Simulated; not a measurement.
# Ca2Cl4O8N, r2SCAN: a self-consistent calculation at fixed positions

Program: an electronic-structure code (development build), plane waves with its own PAW datasets. The cell is a crystal's, with a point defect. It was generated, and needn't be a real material.

## Input

Lengths are in Å, energies in eV and positions fractional. Keys for the starting density, mixing and convergence are left out.

```yaml
crystal:
  lattice:
    - [6.615035, 0.031432, 0.074584]
    - [-2.214022, 5.945578, 0.025435]
    - [-0.438706, -1.362899, 8.392454]
  atoms:
    - { symbol: Ca, position: [0.14194, 0.033661, 0.246036] }
    - { symbol: Ca, position: [0.898006, 0.024064, 0.7581] }
    - { symbol: Cl, position: [0.290551, 0.733253, 0.040311] }
    - { symbol: Cl, position: [0.678304, 0.301051, 0.926159] }
    - { symbol: Cl, position: [0.741229, 0.763746, 0.403632] }
    - { symbol: Cl, position: [0.239947, 0.233429, 0.589674] }
    - { symbol: O, position: [0.807285, 0.81748, 0.055274] }
    - { symbol: O, position: [0.214245, 0.193705, 0.920882] }
    - { symbol: O, position: [0.976993, 0.296716, 0.234154] }
    - { symbol: O, position: [0.015914, 0.687494, 0.720829] }
    - { symbol: O, position: [0.427897, 0.225584, 0.25532] }
    - { symbol: O, position: [0.506431, 0.720574, 0.726069] }
    - { symbol: O, position: [0.228304, 0.694289, 0.408736] }
    - { symbol: O, position: [0.778503, 0.260578, 0.575536] }
    - { symbol: "N", position: [0.415656, 0.530179, 0.230062] }
kpoints:
  mp_grid: { grid: [3, 3, 2], shift: [0.0, 0.0, 0.0] }
magnetization:
  spin_polarized: false
scf:
  occupations: { method: fermi_dirac }
  lower_state_search: "off"
hamiltonian:
  pseudopotentials: { kind: paw }
  xc: r2scan
total_charge: 1
basis:
  ecutwfc: 500
```

## Result

- Free energy: -12868.6037 eV per cell, -857.9069 eV per atom (its zero depends on the PAW datasets)
- Energy extrapolated to zero smearing: -12867.9534 eV per cell
- Valence electrons: 100
- k-points at the start of the run: 10
- Spin: not polarised

Electrons near each atom are the smooth valence density's integral over a sphere (radii in Å: Ca 1.40, Cl 1.28, O 0.95, N 1.02). The spheres may overlap, only waves up to 11 Å⁻¹ are summed, and the values aren't ionic charges.

| Atom | Electrons |
|---|---|
| Ca 1 | 8.87 |
| Ca 2 | 8.34 |
| Cl 3 | 5.82 |
| Cl 4 | 5.78 |
| Cl 5 | 5.85 |
| Cl 6 | 5.89 |
| O 7 | 5.14 |
| O 8 | 5.18 |
| O 9 | 5.13 |
| O 10 | 5.09 |
| O 11 | 5.36 |
| O 12 | 5.08 |
| O 13 | 5.06 |
| O 14 | 5.07 |
| N 15 | 3.90 |

Long-wave Fourier components of the smooth valence density, as its integral over the cell times exp(-iG·r), in electrons:

| h k l | d, Å | Re | Im |
|---|---|---|---|
| 0 0 1 | 8.408 | 1.47 | -3.46 |
| 1 0 0 | 6.185 | 9.36 | -6.33 |
| 0 1 0 | 5.887 | 8.27 | -2.68 |
| 1 -1 0 | 5.299 | 14.5 | 3.56 |
| 1 0 -1 | 5.215 | 10.8 | -4.61 |
| 0 1 -1 | 5.208 | 4.50 | -2.65 |
| 1 0 1 | 4.777 | -13.5 | 3.18 |
| 1 -1 1 | 4.605 | -1.98 | -5.98 |
| 0 1 1 | 4.512 | 1.34 | 1.45 |
| 1 -1 -1 | 4.370 | 7.69 | 1.18 |
| 0 0 2 | 4.204 | -14.7 | -1.43 |
| 0 1 -2 | 3.697 | -4.34 | 2.97 |
| 1 1 0 | 3.667 | 9.00 | -1.36 |
| 1 0 -2 | 3.635 | -6.91 | 6.83 |

This state isn't known to be the ground state.
